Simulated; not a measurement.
# Sc2Au2Si2, a composed functional: a self-consistent calculation at fixed positions

Program: an electronic-structure code (development build), plane waves with its own PAW datasets. The cell is a slab in vacuum. It was generated, and needn't be a real material.

## Input

Lengths are in Å, energies in eV and positions fractional. Keys for the starting density, mixing and convergence are left out.

```yaml
crystal:
  lattice:
    - [14.310494, 0.0, 0.0]
    - [0.828511, -4.201357, 0.0]
    - [0.0, 0.0, 11.296823]
  atoms:
    - { symbol: Sc, position: [0.329654, 0.82798, 0.137814] }
    - { symbol: Au, position: [0.697783, 0.141791, 0.11725] }
    - { symbol: Au, position: [0.497767, 0.269584, 0.049141] }
    - { symbol: Sc, position: [0.099952, 0.027899, 0.032797] }
    - { symbol: Si, position: [0.776171, 0.64314, 0.018297] }
    - { symbol: Si, position: [0.968913, 0.55683, 0.086758] }
kpoints:
  mp_grid: { grid: [2, 4, 1], shift: [0.5, 0.5, 0.0] }
magnetization:
  spin_polarized: false
scf:
  occupations: { method: fermi_dirac, width: 0.0186 }
  lower_state_search: "off"
hamiltonian:
  pseudopotentials: { kind: paw }
  xc: { exchange: r2scan, correlation: pbe }
basis:
  ecutwfc: 500
```

## Result

- Free energy: -31871.8318 eV per cell, -5311.9720 eV per atom (its zero depends on the PAW datasets)
- Energy extrapolated to zero smearing: -31871.8274 eV per cell
- Valence electrons: 68
- k-points at the start of the run: 4
- Spin: not polarised

Electrons near each atom are the smooth valence density's integral over a sphere (radii in Å: Sc 1.40, Au 1.40, Si 1.40). The spheres may overlap, only waves up to 11 Å⁻¹ are summed, and the values aren't ionic charges.

| Atom | Electrons |
|---|---|
| Sc 1 | 9.08 |
| Au 2 | 17.73 |
| Au 3 | 17.67 |
| Sc 4 | 9.20 |
| Si 5 | 2.79 |
| Si 6 | 2.87 |

Long-wave Fourier components of the smooth valence density, as its integral over the cell times exp(-iG·r), in electrons:

| h k l | d, Å | Re | Im |
|---|---|---|---|
| 1 0 0 | 14.040 | -16.6 | 6.46 |
| 0 0 1 | 11.297 | 54.8 | -30.3 |
| 1 0 1 | 8.802 | -8.95 | 14.0 |
| 1 0 -1 | 8.802 | -17.2 | -4.51 |
| 2 0 0 | 7.020 | 1.63 | -8.83 |
| 2 0 1 | 5.963 | 3.26 | -2.82 |
| 2 0 -1 | 5.963 | 7.63 | -14.4 |
| 0 0 2 | 5.648 | 25.9 | -41.8 |
| 1 0 2 | 5.240 | 1.23 | 13.7 |
| 1 0 -2 | 5.240 | -11.1 | -12.9 |
| 3 0 0 | 4.680 | 3.87 | -17.0 |
| 2 0 2 | 4.401 | 8.57 | -2.45 |
| 2 0 -2 | 4.401 | 17.5 | -12.5 |
| 3 0 1 | 4.324 | -8.03 | -24.2 |

This state isn't known to be the ground state.
